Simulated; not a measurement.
# Pr2CrH6, PBE +U: a self-consistent calculation at fixed positions

Program: an electronic-structure code (development build), plane waves with its own PAW datasets. The cell is a known structure type with other elements put in, at an estimated volume. It was generated, and needn't be a real material.

## Input

Lengths are in Å, energies in eV and positions fractional. Keys for the starting density, mixing and convergence are left out.

```yaml
crystal:
  lattice:
    - [5.34939883, 0.0, 0.0]
    - [-2.67469991, 4.63271804, 0.0]
    - [0.0, 0.0, 3.98359507]
  atoms:
    - { symbol: Pr, position: [0.3333, 0.6667, 0.2641], spin: 2.0 }
    - { symbol: Pr, position: [0.6667, 0.3333, 0.7359], spin: 2.0 }
    - { symbol: Cr, position: [0.0, 0.0, 0.0], spin: 3.0 }
    - { symbol: H, position: [0.8221, 0.1779, 0.243], spin: 0.0 }
    - { symbol: H, position: [0.8221, 0.6442, 0.243], spin: 0.0 }
    - { symbol: H, position: [0.3558, 0.1779, 0.243], spin: 0.0 }
    - { symbol: H, position: [0.1779, 0.8221, 0.757], spin: 0.0 }
    - { symbol: H, position: [0.6442, 0.8221, 0.757], spin: 0.0 }
    - { symbol: H, position: [0.1779, 0.3558, 0.757], spin: 0.0 }
kpoints:
  mp_grid: { grid: [4, 4, 5], shift: [0.0, 0.0, 0.5] }
magnetization:
  spin_polarized: true
scf:
  occupations: { method: fermi_dirac }
hamiltonian:
  pseudopotentials: { kind: paw }
  xc: pbe
  hubbard:
    projectors: all-electron-ortho-atomic
    sites:
      - { species: Cr, l: d, u_eff: 5.02 }
      - { species: Pr, l: f, u_eff: 2.53 }
basis:
  ecutwfc: 420
```

## Result

- Free energy: -17341.7734 eV per cell, -1926.8637 eV per atom (its zero depends on the PAW datasets)
- Energy extrapolated to zero smearing: -17341.7062 eV per cell
- Valence electrons: 46
- k-points at the start of the run: 42 (the crystal's symmetry wasn't imposed)
- Spin: collinear
- Total spin moment of the cell: about 10.0 μB

Electrons near each atom are the smooth valence density's integral over a sphere (radii in Å: Pr 1.40, Cr 1.40, H 0.66). The spheres may overlap, only waves up to 11 Å⁻¹ are summed, and the values aren't ionic charges. The spin moments are the program's own, from other spheres that don't overlap.

| Atom | Electrons | Spin moment, μB |
|---|---|---|
| Pr 1 | 10.46 | 2.23 |
| Pr 2 | 10.46 | 2.23 |
| Cr 3 | 13.34 | 3.18 |
| H 4 | 0.66 | -0.01 |
| H 5 | 0.66 | -0.01 |
| H 6 | 0.66 | -0.01 |
| H 7 | 0.66 | -0.01 |
| H 8 | 0.66 | -0.01 |
| H 9 | 0.66 | -0.01 |

Long-wave Fourier components of the smooth valence density, as its integral over the cell times exp(-iG·r), in electrons:

| h k l | d, Å | Re | Im |
|---|---|---|---|
| 0 1 0 | 4.633 | 3.30 | 0.01 |
| 1 -1 0 | 4.633 | 3.30 | 0.00 |
| 1 0 0 | 4.633 | 3.30 | 0.01 |
| 0 0 1 | 3.984 | 9.81 | 0.00 |
| 0 1 1 | 3.021 | 18.3 | -0.01 |
| 0 1 -1 | 3.021 | 1.71 | 0.00 |
| 1 -1 1 | 3.021 | 18.3 | 0.00 |
| 1 -1 -1 | 3.021 | 1.72 | 0.00 |
| 1 0 1 | 3.021 | 1.71 | 0.00 |
| 1 0 -1 | 3.021 | 18.3 | -0.01 |
| 1 -2 0 | 2.675 | 17.0 | 0.02 |
| 1 1 0 | 2.675 | 17.0 | -0.03 |
| 2 -1 0 | 2.675 | 17.0 | -0.02 |
| 0 2 0 | 2.316 | 2.46 | 0.01 |

This state isn't known to be the ground state. An open f shell has many self-consistent states, and a run often ends in a higher one.
